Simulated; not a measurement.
# Na2O4Cu2, PBE +U: a self-consistent calculation at fixed positions

Program: an electronic-structure code (development build), plane waves with its own PAW datasets. The cell matches entry 1529687 of the Crystallography Open Database, at 0.981 times its volume per atom.

## Input

Lengths are in Å, energies in eV and positions fractional. Keys for the starting density, mixing and convergence are left out.

```yaml
crystal:
  lattice:
    - [6.3113306, 0.0, 0.0]
    - [6.2578882, -1.36507665, -5.21085244]
    - [6.2578882, 1.36507665, -5.21085244]
  atoms:
    - { symbol: Na, position: [0.25, 0.25, 0.25] }
    - { symbol: Na, position: [0.75, 0.75, 0.75] }
    - { symbol: O, position: [0.22205, 0.11135, 0.11135] }
    - { symbol: O, position: [0.72205, 0.61135, 0.61135] }
    - { symbol: O, position: [0.27795, 0.38865, 0.38865] }
    - { symbol: O, position: [0.77795, 0.88865, 0.88865] }
    - { symbol: Cu, position: [0.0, 0.0, 0.0] }
    - { symbol: Cu, position: [0.5, 0.5, 0.5] }
kpoints:
  mp_grid: { grid: [5, 7, 7], shift: [0.0, 0.0, 0.0] }
magnetization:
  spin_polarized: true
scf:
  occupations: { method: gaussian, width: 0.2797 }
hamiltonian:
  pseudopotentials: { kind: paw }
  xc: pbe
  hubbard:
    projectors: all-electron-ortho-atomic
    sites: [{ species: Cu, l: d, u_eff: 4.88 }]
basis:
  ecutwfc: 420
```

## Result

- Free energy: -18488.2009 eV per cell, -2311.0251 eV per atom (its zero depends on the PAW datasets)
- Energy extrapolated to zero smearing: -18488.1997 eV per cell
- Valence electrons: 80
- k-points at the start of the run: 72
- Spin: collinear, with every site's spin moment under 0.01 μB

Electrons near each atom are the smooth valence density's integral over a sphere (radii in Å: Na 1.40, O 0.95, Cu 1.40). The spheres may overlap, only waves up to 11 Å⁻¹ are summed, and the values aren't ionic charges.

| Atom | Electrons |
|---|---|
| Na 1 | 8.46 |
| Na 2 | 8.46 |
| O 3 | 5.65 |
| O 4 | 5.65 |
| O 5 | 5.65 |
| O 6 | 5.65 |
| Cu 7 | 19.91 |
| Cu 8 | 19.91 |

Long-wave Fourier components of the smooth valence density, as its integral over the cell times exp(-iG·r), in electrons:

| h k l | d, Å | Re | Im |
|---|---|---|---|
| 0 1 1 | 5.211 | 22.1 | 0.00 |
| 2 2 2 | 3.155 | 29.9 | 0.00 |
| 2 1 1 | 2.712 | 31.8 | 0.00 |
| 2 3 3 | 2.687 | 52.4 | 0.00 |
| 0 2 2 | 2.605 | 24.1 | 0.00 |
| 1 1 0 | 2.439 | 6.25 | 0.00 |
| 1 0 1 | 2.439 | 6.25 | 0.00 |
| 1 1 2 | 2.434 | 23.8 | 0.00 |
| 1 2 1 | 2.434 | 23.8 | 0.00 |
| 1 0 -1 | 2.036 | 43.5 | 0.00 |
| 1 -1 0 | 2.036 | 43.5 | 0.00 |
| 1 2 3 | 2.028 | 14.5 | 0.00 |
| 1 3 2 | 2.028 | 14.5 | 0.00 |
| 2 0 0 | 2.019 | 0.80 | 0.00 |

This state isn't known to be the ground state.
